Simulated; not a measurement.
# K2Yb2Si2Se7, PBE: a self-consistent calculation at fixed positions

Program: an electronic-structure code (development build), plane waves with its own PAW datasets. The cell is a crystal's, with a point defect. It was generated, and needn't be a real material.

## Input

Lengths are in Å, energies in eV and positions fractional. Keys for the starting density, mixing and convergence are left out.

```yaml
crystal:
  lattice:
    - [6.494633, -0.008998, -0.010785]
    - [-0.009342, 6.835257, -0.009617]
    - [-2.750275, -0.008158, 8.496824]
  atoms:
    - { symbol: K, position: [0.339466, 0.217302, 0.100862] }
    - { symbol: K, position: [0.712918, 0.696775, 0.893411] }
    - { symbol: Yb, position: [0.272614, 0.145298, 0.544549] }
    - { symbol: Yb, position: [0.762673, 0.681622, 0.439468] }
    - { symbol: Si, position: [0.208947, 0.652638, 0.349961] }
    - { symbol: Si, position: [0.784299, 0.23279, 0.648306] }
    - { symbol: Se, position: [0.050655, 0.424513, 0.325965] }
    - { symbol: Se, position: [0.952945, 0.956419, 0.690443] }
    - { symbol: Se, position: [0.003893, 0.921325, 0.300162] }
    - { symbol: Se, position: [0.531482, 0.163917, 0.792518] }
    - { symbol: Se, position: [0.405138, 0.73045, 0.184456] }
    - { symbol: Se, position: [0.398604, 0.731908, 0.534339] }
    - { symbol: Se, position: [0.576484, 0.2408, 0.467449] }
kpoints:
  mp_grid: { grid: [3, 3, 2], shift: [0.0, 0.5, 0.0] }
magnetization:
  spin_polarized: false
scf:
  occupations: { method: fermi_dirac, width: 0.0394 }
  lower_state_search: "off"
hamiltonian:
  pseudopotentials: { kind: paw }
  xc: pbe
basis:
  ecutwfc: 420
```

## Result

- Free energy: -70222.2329 eV per cell, -5401.7102 eV per atom (its zero depends on the PAW datasets)
- Energy extrapolated to zero smearing: -70222.1944 eV per cell
- Valence electrons: 186
- k-points at the start of the run: 10
- Spin: not polarised

Electrons near each atom are the smooth valence density's integral over a sphere (radii in Å: K 1.40, Yb 1.40, Si 1.40, Se 1.40). The spheres may overlap, only waves up to 11 Å⁻¹ are summed, and the values aren't ionic charges.

| Atom | Electrons |
|---|---|
| K 1 | 7.80 |
| K 2 | 7.80 |
| Yb 3 | 22.45 |
| Yb 4 | 22.06 |
| Si 5 | 5.86 |
| Si 6 | 4.95 |
| Se 7 | 15.60 |
| Se 8 | 15.23 |
| Se 9 | 15.25 |
| Se 10 | 15.29 |
| Se 11 | 15.18 |
| Se 12 | 15.70 |
| Se 13 | 15.87 |

Long-wave Fourier components of the smooth valence density, as its integral over the cell times exp(-iG·r), in electrons:

| h k l | d, Å | Re | Im |
|---|---|---|---|
| 0 0 1 | 8.492 | -70.5 | -14.8 |
| 0 1 0 | 6.835 | 21.1 | 8.03 |
| 1 0 0 | 6.176 | -14.5 | -6.82 |
| 1 0 -1 | 5.946 | 9.67 | 17.1 |
| 0 1 -1 | 5.332 | -28.0 | -25.6 |
| 0 1 1 | 5.317 | 17.6 | 26.0 |
| 1 -1 0 | 4.590 | 25.2 | -22.4 |
| 1 1 0 | 4.574 | -14.8 | -0.07 |
| 1 -1 -1 | 4.489 | -29.2 | 11.9 |
| 1 1 -1 | 4.483 | 22.9 | 4.98 |
| 1 0 1 | 4.390 | -15.7 | -13.6 |
| 0 0 2 | 4.246 | 8.43 | 9.42 |
| 1 0 -2 | 4.149 | 5.57 | -16.2 |
| 1 -1 1 | 3.700 | 1.22 | 20.9 |

This state isn't known to be the ground state.
